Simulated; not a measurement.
# Ge2OCu2Pb2, PBEsol: a self-consistent calculation at fixed positions

Program: an electronic-structure code (development build), plane waves with its own PAW datasets. The cell is a known structure type with other elements put in, then strained and with its atoms displaced. It was generated, and needn't be a real material.

## Input

Lengths are in Å, energies in eV and positions fractional. Keys for the starting density, mixing and convergence are left out.

```yaml
crystal:
  lattice:
    - [2.630612, 4.469278, 0.039468]
    - [-2.418054, 4.346558, 0.064018]
    - [-0.033097, 0.080548, 6.722758]
  atoms:
    - { symbol: Ge, position: [0.996249, 0.999699, 0.28676] }
    - { symbol: Ge, position: [0.995078, 0.015335, 0.717037] }
    - { symbol: O, position: [0.008174, 0.019438, 0.507357] }
    - { symbol: Cu, position: [0.330491, 0.331319, 0.487891], spin: 1, spin_axis: [0.3463, 0.11322, -0.93127] }
    - { symbol: Cu, position: [0.677865, 0.66431, 0.501571], spin: 1, spin_axis: [0.60988, 0.3595, 0.70626] }
    - { symbol: Pb, position: [0.347608, 0.317839, 0.999148] }
    - { symbol: Pb, position: [0.663157, 0.671312, 0.001434] }
kpoints:
  mp_grid: { grid: [4, 4, 3], shift: [0.5, 0.5, 0.5] }
magnetization:
  noncollinear: true
  spin_orbit: false
scf:
  occupations: { method: fermi_dirac, width: 0.1205 }
hamiltonian:
  pseudopotentials: { kind: paw }
  xc: pbesol
basis:
  ecutwfc: 420
```

## Result

- Free energy: -45744.6537 eV per cell, -6534.9505 eV per atom (its zero depends on the PAW datasets)
- Energy extrapolated to zero smearing: -45744.5912 eV per cell
- Valence electrons: 100
- k-points at the start of the run: 24
- Spin: spinor wavefunctions, with every site's spin moment under 0.01 μB

Electrons near each atom are the smooth valence density's integral over a sphere (radii in Å: Ge 1.40, O 0.95, Cu 1.40, Pb 1.40). The spheres may overlap, only waves up to 11 Å⁻¹ are summed, and the values aren't ionic charges.

| Atom | Electrons |
|---|---|
| Ge 1 | 14.25 |
| Ge 2 | 14.73 |
| O 3 | 6.50 |
| Cu 4 | 18.08 |
| Cu 5 | 18.09 |
| Pb 6 | 12.01 |
| Pb 7 | 12.02 |

Long-wave Fourier components of the smooth valence density, as its integral over the cell times exp(-iG·r), in electrons:

| h k l | d, Å | Re | Im |
|---|---|---|---|
| 0 0 1 | 6.721 | -22.7 | -0.91 |
| 1 0 0 | 4.472 | 1.58 | 1.15 |
| 1 1 0 | 4.403 | -0.20 | -1.10 |
| 0 1 0 | 4.288 | 2.27 | -2.20 |
| 1 0 1 | 3.728 | -5.87 | 0.84 |
| 1 1 1 | 3.724 | 0.54 | 1.56 |
| 1 0 -1 | 3.718 | -3.54 | -0.78 |
| 0 1 1 | 3.650 | -1.48 | 1.45 |
| 1 1 -1 | 3.643 | -3.41 | -0.10 |
| 0 1 -1 | 3.581 | -1.36 | -0.07 |
| 0 0 2 | 3.361 | 33.1 | 1.98 |
| 1 1 2 | 2.703 | -36.3 | -1.26 |
| 1 0 2 | 2.690 | -29.8 | -0.82 |
| 1 0 -2 | 2.683 | -34.2 | 0.91 |

This state isn't known to be the ground state.
